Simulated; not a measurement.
# Pt8, PBE: a self-consistent calculation at fixed positions

Program: an electronic-structure code (development build), plane waves with its own PAW datasets. The cell is a known structure type with other elements put in, then strained and with its atoms displaced. It was generated, and needn't be a real material.

## Input

Lengths are in Å, energies in eV and positions fractional. Keys for the starting density, mixing and convergence are left out.

```yaml
crystal:
  lattice:
    - [5.271246, -0.071182, -0.088577]
    - [-0.071182, 5.052425, 0.006322]
    - [-0.088577, 0.006322, 5.051282]
  atoms:
    - { symbol: Pt, position: [0.251886, 0.005895, 0.49687] }
    - { symbol: Pt, position: [0.495395, 0.756189, 0.001712] }
    - { symbol: Pt, position: [0.746143, 0.999655, 0.50537] }
    - { symbol: Pt, position: [0.500642, 0.24023, 0.994013] }
    - { symbol: Pt, position: [0.003434, 0.491725, 0.748942] }
    - { symbol: Pt, position: [0.006987, 0.491051, 0.253932] }
    - { symbol: Pt, position: [0.99477, 0.003063, 0.003961] }
    - { symbol: Pt, position: [0.494077, 0.502949, 0.507616] }
kpoints:
  mp_grid: { grid: [4, 4, 4], shift: [0.5, 0.5, 0.0] }
magnetization:
  spin_polarized: false
scf:
  occupations: { method: gaussian, width: 0.1331 }
  lower_state_search: "off"
hamiltonian:
  pseudopotentials: { kind: paw }
  xc: pbe
basis:
  ecutwfc: 420
```

## Result

- Free energy: -100181.8668 eV per cell, -12522.7333 eV per atom (its zero depends on the PAW datasets)
- Energy extrapolated to zero smearing: -100181.8004 eV per cell
- Valence electrons: 144
- k-points at the start of the run: 32
- Spin: not polarised

Electrons near each atom are the smooth valence density's integral over a sphere (radii in Å: Pt 1.40). The spheres may overlap, only waves up to 11 Å⁻¹ are summed, and the values aren't ionic charges.

| Atom | Electrons |
|---|---|
| Pt 1 | 16.88 |
| Pt 2 | 16.94 |
| Pt 3 | 16.87 |
| Pt 4 | 16.95 |
| Pt 5 | 16.93 |
| Pt 6 | 16.93 |
| Pt 7 | 16.87 |
| Pt 8 | 16.87 |

Long-wave Fourier components of the smooth valence density, as its integral over the cell times exp(-iG·r), in electrons:

| h k l | d, Å | Re | Im |
|---|---|---|---|
| 1 0 0 | 5.267 | -0.55 | -1.43 |
| 0 1 0 | 5.051 | 1.51 | -2.11 |
| 0 0 1 | 5.049 | -0.45 | 0.95 |
| 1 0 -1 | 3.709 | 0.98 | 1.86 |
| 1 -1 0 | 3.697 | -1.60 | 3.58 |
| 1 1 0 | 3.597 | -1.80 | -0.14 |
| 1 0 1 | 3.584 | -0.89 | -0.66 |
| 0 1 1 | 3.574 | 2.15 | -0.70 |
| 0 1 -1 | 3.568 | 1.11 | 0.72 |
| 1 -1 -1 | 3.020 | -1.35 | -0.25 |
| 1 1 -1 | 2.961 | 1.33 | -0.31 |
| 1 -1 1 | 2.947 | -0.90 | 0.12 |
| 1 1 1 | 2.899 | -0.46 | 0.14 |
| 2 0 0 | 2.634 | 37.5 | 0.33 |

This state isn't known to be the ground state.
